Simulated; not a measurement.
# Ag4P4Eu3Ca, PBE: a self-consistent calculation at fixed positions

Program: an electronic-structure code (development build), plane waves with its own PAW datasets. The cell is a crystal's, with a point defect. It was generated, and needn't be a real material.

## Input

Lengths are in Å, energies in eV and positions fractional. Keys for the starting density, mixing and convergence are left out.

```yaml
crystal:
  lattice:
    - [6.398874, 3.677118, 0.029658]
    - [-2.125151, 3.663595, 0.030507]
    - [-0.000778, 0.064128, 7.786151]
  atoms:
    - { symbol: Ag, position: [0.147324, 0.549408, 0.722752] }
    - { symbol: Ag, position: [0.641996, 0.974009, 0.75735] }
    - { symbol: Ag, position: [0.299354, 0.003552, 0.251086] }
    - { symbol: Ag, position: [0.865909, 0.559359, 0.207245] }
    - { symbol: P, position: [0.160845, 0.485197, 0.265137] }
    - { symbol: P, position: [0.710502, 0.912389, 0.249599] }
    - { symbol: P, position: [0.30882, 0.005877, 0.830414] }
    - { symbol: P, position: [0.820714, 0.420083, 0.76801] }
    - { symbol: Eu, position: [0.027982, 0.007003, 0.00687] }
    - { symbol: Eu, position: [0.489281, 0.563764, 0.988137] }
    - { symbol: Ca, position: [0.981291, 0.033253, 0.51534] }
    - { symbol: Eu, position: [0.490885, 0.549392, 0.512891] }
kpoints:
  mp_grid: { grid: [3, 4, 3], shift: [0.5, 0.5, 0.0] }
magnetization:
  spin_polarized: false
scf:
  occupations: { method: fermi_dirac }
  lower_state_search: "off"
hamiltonian:
  pseudopotentials: { kind: paw }
  xc: pbe
basis:
  ecutwfc: 420
```

## Result

- Free energy: -61485.2537 eV per cell, -5123.7711 eV per atom (its zero depends on the PAW datasets)
- Energy extrapolated to zero smearing: -61483.9831 eV per cell
- Valence electrons: 157
- k-points at the start of the run: 18
- Spin: not polarised

Electrons near each atom are the smooth valence density's integral over a sphere (radii in Å: Ag 1.40, P 1.39, Eu 1.40, Ca 1.40). The spheres may overlap, only waves up to 11 Å⁻¹ are summed, and the values aren't ionic charges.

| Atom | Electrons |
|---|---|
| Ag 1 | 18.29 |
| Ag 2 | 18.40 |
| Ag 3 | 18.38 |
| Ag 4 | 18.85 |
| P 5 | 4.96 |
| P 6 | 5.44 |
| P 7 | 4.84 |
| P 8 | 4.70 |
| Eu 9 | 15.01 |
| Eu 10 | 14.90 |
| Ca 11 | 8.52 |
| Eu 12 | 14.76 |

Long-wave Fourier components of the smooth valence density, as its integral over the cell times exp(-iG·r), in electrons:

| h k l | d, Å | Re | Im |
|---|---|---|---|
| 0 0 1 | 7.785 | 11.1 | 2.37 |
| 1 0 0 | 7.380 | 0.86 | -7.08 |
| 1 0 1 | 5.378 | 2.19 | -7.00 |
| 1 0 -1 | 5.335 | 9.29 | 10.4 |
| 0 1 0 | 4.235 | -2.19 | 18.7 |
| 0 0 2 | 3.893 | -23.9 | -9.84 |
| 0 1 1 | 3.743 | 6.08 | 0.37 |
| 0 1 -1 | 3.698 | 5.91 | 4.46 |
| 2 0 0 | 3.690 | 12.1 | -4.68 |
| 1 -1 0 | 3.680 | 6.92 | 4.33 |
| 1 1 0 | 3.667 | 2.07 | -7.71 |
| 1 0 2 | 3.455 | -6.04 | -10.4 |
| 1 0 -2 | 3.432 | -11.1 | 10.8 |
| 2 0 1 | 3.345 | 43.5 | 9.29 |

This state isn't known to be the ground state.
